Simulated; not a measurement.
# Na4BP, a composed functional: a self-consistent calculation at fixed positions

Program: an electronic-structure code (development build), plane waves with its own PAW datasets. The cell is a known structure type with other elements put in, at an estimated volume. It was generated, and needn't be a real material.

## Input

Lengths are in Å, energies in eV and positions fractional. Keys for the starting density, mixing and convergence are left out.

```yaml
crystal:
  lattice:
    - [0.0, 5.234824, 0.0]
    - [5.583813, 0.0, 0.0]
    - [2.791906, 2.617412, -4.506934]
  atoms:
    - { symbol: Na, position: [0.405, 0.315, 0.77] }
    - { symbol: Na, position: [0.825, 0.915, 0.77] }
    - { symbol: Na, position: [0.595, 0.085, 0.23] }
    - { symbol: Na, position: [0.175, 0.685, 0.23] }
    - { symbol: B, position: [0.5, 0.0, 0.0] }
    - { symbol: P, position: [0.0, 0.0, 0.0] }
kpoints:
  mp_grid: { grid: [4, 4, 4], shift: [0.0, 0.0, 0.0] }
magnetization:
  spin_polarized: false
scf:
  occupations: { method: fermi_dirac }
  lower_state_search: "off"
hamiltonian:
  pseudopotentials: { kind: paw }
  xc: { exchange: r2scan, correlation: pbe }
basis:
  ecutwfc: 500
```

## Result

- Free energy: -6857.7786 eV per cell, -1142.9631 eV per atom (its zero depends on the PAW datasets)
- Energy extrapolated to zero smearing: -6857.7226 eV per cell
- Valence electrons: 44
- k-points at the start of the run: 18
- Spin: not polarised

Electrons near each atom are the smooth valence density's integral over a sphere (radii in Å: Na 1.40, B 1.15, P 1.39). The spheres may overlap, only waves up to 11 Å⁻¹ are summed, and the values aren't ionic charges.

| Atom | Electrons |
|---|---|
| Na 1 | 8.96 |
| Na 2 | 8.96 |
| Na 3 | 8.96 |
| Na 4 | 8.96 |
| B 5 | 2.76 |
| P 6 | 4.70 |

Long-wave Fourier components of the smooth valence density, as its integral over the cell times exp(-iG·r), in electrons:

| h k l | d, Å | Re | Im |
|---|---|---|---|
| 0 1 1 | 4.747 | 13.2 | 0.00 |
| 0 1 0 | 4.747 | 13.2 | 0.00 |
| 1 0 0 | 4.527 | -4.57 | 0.00 |
| 1 0 1 | 4.527 | -4.57 | 0.00 |
| 0 0 1 | 4.507 | 9.62 | 0.00 |
| 1 1 1 | 3.819 | -1.41 | 0.00 |
| 1 -1 0 | 3.819 | -1.41 | 0.00 |
| 1 1 0 | 2.914 | 0.09 | 23.8 |
| 1 1 2 | 2.914 | 0.09 | -23.8 |
| 1 -1 1 | 2.914 | 0.09 | 23.8 |
| 1 -1 -1 | 2.914 | 0.09 | -23.8 |
| 0 2 1 | 2.792 | -18.3 | 0.00 |
| 0 1 2 | 2.646 | -2.23 | 0.00 |
| 0 1 -1 | 2.646 | -2.23 | 0.00 |

This state isn't known to be the ground state.
